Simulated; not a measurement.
# Sr3NiTa2F9, a composed functional: a self-consistent calculation at fixed positions

Program: an electronic-structure code (development build), plane waves with its own PAW datasets. The cell is a slab in vacuum. It was generated, and needn't be a real material.

## Input

Lengths are in Å, energies in eV and positions fractional. Keys for the starting density, mixing and convergence are left out.

```yaml
crystal:
  lattice:
    - [7.192421, 0.0, 0.0]
    - [0.033054, 5.83787, 0.0]
    - [0.0, 0.0, 21.30565046]
  atoms:
    - { symbol: Sr, position: [0.669643, 0.961141, 0.56092747] }
    - { symbol: Sr, position: [0.333076, 0.471464, 0.47991495] }
    - { symbol: Sr, position: [0.008298, 0.951963, 0.3989552] }
    - { symbol: Ni, position: [0.497374, 0.951921, 0.40060781] }
    - { symbol: Ta, position: [0.181224, 0.967424, 0.5593515] }
    - { symbol: Ta, position: [0.821091, 0.473161, 0.48115911] }
    - { symbol: F, position: [0.990877, 0.448002, 0.40162569] }
    - { symbol: F, position: [0.992918, 0.717529, 0.51805074] }
    - { symbol: F, position: [0.003095, 0.22336, 0.52012264] }
    - { symbol: F, position: [0.319699, 0.953043, 0.480768] }
    - { symbol: F, position: [0.319062, 0.206912, 0.6010448] }
    - { symbol: F, position: [0.334277, 0.728995, 0.59841697] }
    - { symbol: F, position: [0.668419, 0.214035, 0.44169964] }
    - { symbol: F, position: [0.669502, 0.469043, 0.55760129] }
    - { symbol: F, position: [0.674321, 0.704893, 0.43897276] }
kpoints:
  mp_grid: { grid: [3, 3, 1], shift: [0.0, 0.0, 0.0] }
magnetization:
  spin_polarized: false
scf:
  occupations: { method: fermi_dirac, width: 0.0338 }
  lower_state_search: "off"
hamiltonian:
  pseudopotentials: { kind: paw }
  xc: { exchange: r2scan, correlation: pbe }
efield:
  axis: 3
  dipole_correction: true
basis:
  ecutwfc: 500
```

## Result

- Free energy: -43684.6427 eV per cell, -2912.3095 eV per atom (its zero depends on the PAW datasets)
- Energy extrapolated to zero smearing: -43684.6232 eV per cell
- Valence electrons: 137
- k-points at the start of the run: 5
- Spin: not polarised

Electrons near each atom are the smooth valence density's integral over a sphere (radii in Å: Sr 1.40, Ni 1.38, Ta 1.40, F 0.96). The spheres may overlap, only waves up to 11 Å⁻¹ are summed, and the values aren't ionic charges.

| Atom | Electrons |
|---|---|
| Sr 1 | 7.94 |
| Sr 2 | 7.94 |
| Sr 3 | 7.90 |
| Ni 4 | 17.29 |
| Ta 5 | 11.65 |
| Ta 6 | 11.79 |
| F 7 | 6.74 |
| F 8 | 6.80 |
| F 9 | 6.79 |
| F 10 | 6.81 |
| F 11 | 6.77 |
| F 12 | 6.77 |
| F 13 | 6.77 |
| F 14 | 6.78 |
| F 15 | 6.81 |

Long-wave Fourier components of the smooth valence density, as its integral over the cell times exp(-iG·r), in electrons:

| h k l | d, Å | Re | Im |
|---|---|---|---|
| 0 0 1 | 21.306 | -123 | -8.40 |
| 0 0 2 | 10.653 | 86.0 | 12.6 |
| 1 0 0 | 7.192 | -6.12 | -0.71 |
| 0 0 3 | 7.102 | -40.0 | -10.9 |
| 1 0 1 | 6.814 | 13.4 | 0.62 |
| 1 0 -1 | 6.814 | -5.51 | -2.10 |
| 1 0 2 | 5.961 | -13.9 | 0.98 |
| 1 0 -2 | 5.961 | 17.5 | 7.36 |
| 0 1 0 | 5.838 | 16.8 | 6.60 |
| 0 1 1 | 5.630 | -10.6 | -9.07 |
| 0 1 -1 | 5.630 | -14.5 | -1.71 |
| 0 0 4 | 5.326 | 0.32 | 4.55 |
| 0 1 2 | 5.120 | -0.92 | 6.86 |
| 0 1 -2 | 5.120 | 4.64 | -2.30 |

This state isn't known to be the ground state.
